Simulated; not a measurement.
# F6TiK2, a composed functional: a self-consistent calculation at fixed positions

Program: an electronic-structure code (development build), plane waves with its own PAW datasets. The cell is a slab in vacuum. It was generated, and needn't be a real material.

## Input

Lengths are in Å, energies in eV and positions fractional. Keys for the starting density, mixing and convergence are left out.

```yaml
crystal:
  lattice:
    - [7.416259, 0.0, 0.0]
    - [-2.230217, 5.286444, 0.0]
    - [0.0, 0.0, 19.75698812]
  atoms:
    - { symbol: F, position: [0.711032, 0.614921, 0.56977248] }
    - { symbol: F, position: [0.768173, 0.104772, 0.56653732] }
    - { symbol: F, position: [0.490801, 0.757059, 0.49218624] }
    - { symbol: F, position: [0.801789, 0.153507, 0.43761144] }
    - { symbol: F, position: [0.058998, 0.03529, 0.50845472] }
    - { symbol: F, position: [0.815079, 0.691787, 0.43022752] }
    - { symbol: Ti, position: [0.790633, 0.888492, 0.50835371] }
    - { symbol: K, position: [0.064127, 0.525517, 0.510954] }
    - { symbol: K, position: [0.426694, 0.234195, 0.50127812] }
kpoints:
  mp_grid: { grid: [3, 4, 1], shift: [0.5, 0.0, 0.0] }
magnetization:
  spin_polarized: true
scf:
  occupations: { method: fermi_dirac }
hamiltonian:
  pseudopotentials: { kind: paw }
  xc: { exchange: r2scan, correlation: pbe }
efield:
  axis: 3
  dipole_correction: true
  amplitude: -0.219
basis:
  ecutwfc: 500
```

## Result

- Free energy: -10459.8660 eV per cell, -1162.2073 eV per atom (its zero depends on the PAW datasets)
- Energy extrapolated to zero smearing: -10459.8660 eV per cell
- Valence electrons: 72
- k-points at the start of the run: 7
- Spin: collinear, with every site's spin moment under 0.01 μB

Electrons near each atom are the smooth valence density's integral over a sphere (radii in Å: F 0.96, Ti 1.40, K 1.40). The spheres may overlap, only waves up to 11 Å⁻¹ are summed, and the values aren't ionic charges.

| Atom | Electrons |
|---|---|
| F 1 | 6.75 |
| F 2 | 6.80 |
| F 3 | 6.73 |
| F 4 | 6.71 |
| F 5 | 6.79 |
| F 6 | 6.71 |
| Ti 7 | 12.13 |
| K 8 | 7.81 |
| K 9 | 7.81 |

Long-wave Fourier components of the smooth valence density, as its integral over the cell times exp(-iG·r), in electrons:

| h k l | d, Å | Re | Im |
|---|---|---|---|
| 0 0 1 | 19.757 | -68.7 | 1.40 |
| 0 0 2 | 9.879 | 59.6 | -2.61 |
| 1 0 0 | 6.833 | 6.27 | 27.1 |
| 0 0 3 | 6.586 | -46.6 | 3.52 |
| 1 0 1 | 6.458 | -6.44 | -25.8 |
| 1 0 -1 | 6.458 | -5.28 | -23.4 |
| 1 0 2 | 5.620 | 5.71 | 19.5 |
| 1 0 -2 | 5.620 | 3.71 | 15.7 |
| 1 -1 0 | 5.294 | 12.0 | 8.87 |
| 0 1 0 | 5.286 | 9.39 | 6.53 |
| 1 -1 1 | 5.114 | -12.2 | -7.91 |
| 1 -1 -1 | 5.114 | -11.0 | -9.48 |
| 0 1 1 | 5.107 | -8.89 | -6.44 |
| 0 1 -1 | 5.107 | -9.68 | -6.02 |

This state isn't known to be the ground state.
